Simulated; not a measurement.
# NiTl2As2S6, a composed functional: a self-consistent calculation at fixed positions

Program: an electronic-structure code (development build), plane waves with its own PAW datasets. The cell is a known structure type with other elements put in, at an estimated volume. It was generated, and needn't be a real material.

## Input

Lengths are in Å, energies in eV and positions fractional. Keys for the starting density, mixing and convergence are left out.

```yaml
crystal:
  lattice:
    - [6.49565318, 0.0, 0.0]
    - [-3.24782659, 5.62540113, 0.0]
    - [0.0, 0.0, 6.96629639]
  atoms:
    - { symbol: Ni, position: [0.0, 0.0, 0.0] }
    - { symbol: Tl, position: [0.33333, 0.66667, 0.3823] }
    - { symbol: Tl, position: [0.66667, 0.33333, 0.6177] }
    - { symbol: As, position: [0.33333, 0.66667, 0.9266] }
    - { symbol: As, position: [0.66667, 0.33333, 0.0734] }
    - { symbol: S, position: [0.2051, 0.3346, 0.7684] }
    - { symbol: S, position: [0.6654, 0.8705, 0.7684] }
    - { symbol: S, position: [0.1295, 0.7949, 0.7684] }
    - { symbol: S, position: [0.7949, 0.6654, 0.2316] }
    - { symbol: S, position: [0.3346, 0.1295, 0.2316] }
    - { symbol: S, position: [0.8705, 0.2051, 0.2316] }
kpoints:
  mp_grid: { grid: [3, 3, 3], shift: [0.0, 0.0, 0.5] }
magnetization:
  spin_polarized: false
scf:
  occupations: { method: fermi_dirac }
  lower_state_search: "off"
hamiltonian:
  pseudopotentials: { kind: paw }
  xc: { exchange: { pbe: 0.6, slater: 0.4 }, correlation: lyp }
basis:
  ecutwfc: 420
```

## Result

- Free energy: -43263.6449 eV per cell, -3933.0586 eV per atom (its zero depends on the PAW datasets)
- Energy extrapolated to zero smearing: -43263.5661 eV per cell
- Valence electrons: 110
- k-points at the start of the run: 8
- Spin: not polarised

Electrons near each atom are the smooth valence density's integral over a sphere (radii in Å: Ni 1.38, Tl 1.40, As 1.40, S 1.32). The spheres may overlap, only waves up to 11 Å⁻¹ are summed, and the values aren't ionic charges.

| Atom | Electrons |
|---|---|
| Ni 1 | 17.39 |
| Tl 2 | 11.13 |
| Tl 3 | 11.13 |
| As 4 | 14.45 |
| As 5 | 14.45 |
| S 6 | 5.29 |
| S 7 | 5.29 |
| S 8 | 5.29 |
| S 9 | 5.29 |
| S 10 | 5.29 |
| S 11 | 5.29 |

Long-wave Fourier components of the smooth valence density, as its integral over the cell times exp(-iG·r), in electrons:

| h k l | d, Å | Re | Im |
|---|---|---|---|
| 0 0 1 | 6.966 | 28.2 | 0.00 |
| 0 1 0 | 5.625 | -2.86 | 0.00 |
| 1 0 0 | 5.625 | -2.86 | 0.00 |
| 1 -1 0 | 5.625 | -2.86 | 0.00 |
| 0 1 1 | 4.377 | 7.07 | 0.00 |
| 0 1 -1 | 4.377 | 17.0 | 0.00 |
| 1 0 1 | 4.377 | 17.0 | 0.00 |
| 1 0 -1 | 4.377 | 7.07 | 0.00 |
| 1 -1 1 | 4.377 | 7.07 | 0.00 |
| 1 -1 -1 | 4.377 | 17.0 | 0.00 |
| 0 0 2 | 3.483 | 10.1 | 0.00 |
| 1 1 0 | 3.248 | 43.5 | 0.00 |
| 1 -2 0 | 3.248 | 43.5 | 0.00 |
| 2 -1 0 | 3.248 | 43.5 | 0.00 |

This state isn't known to be the ground state.
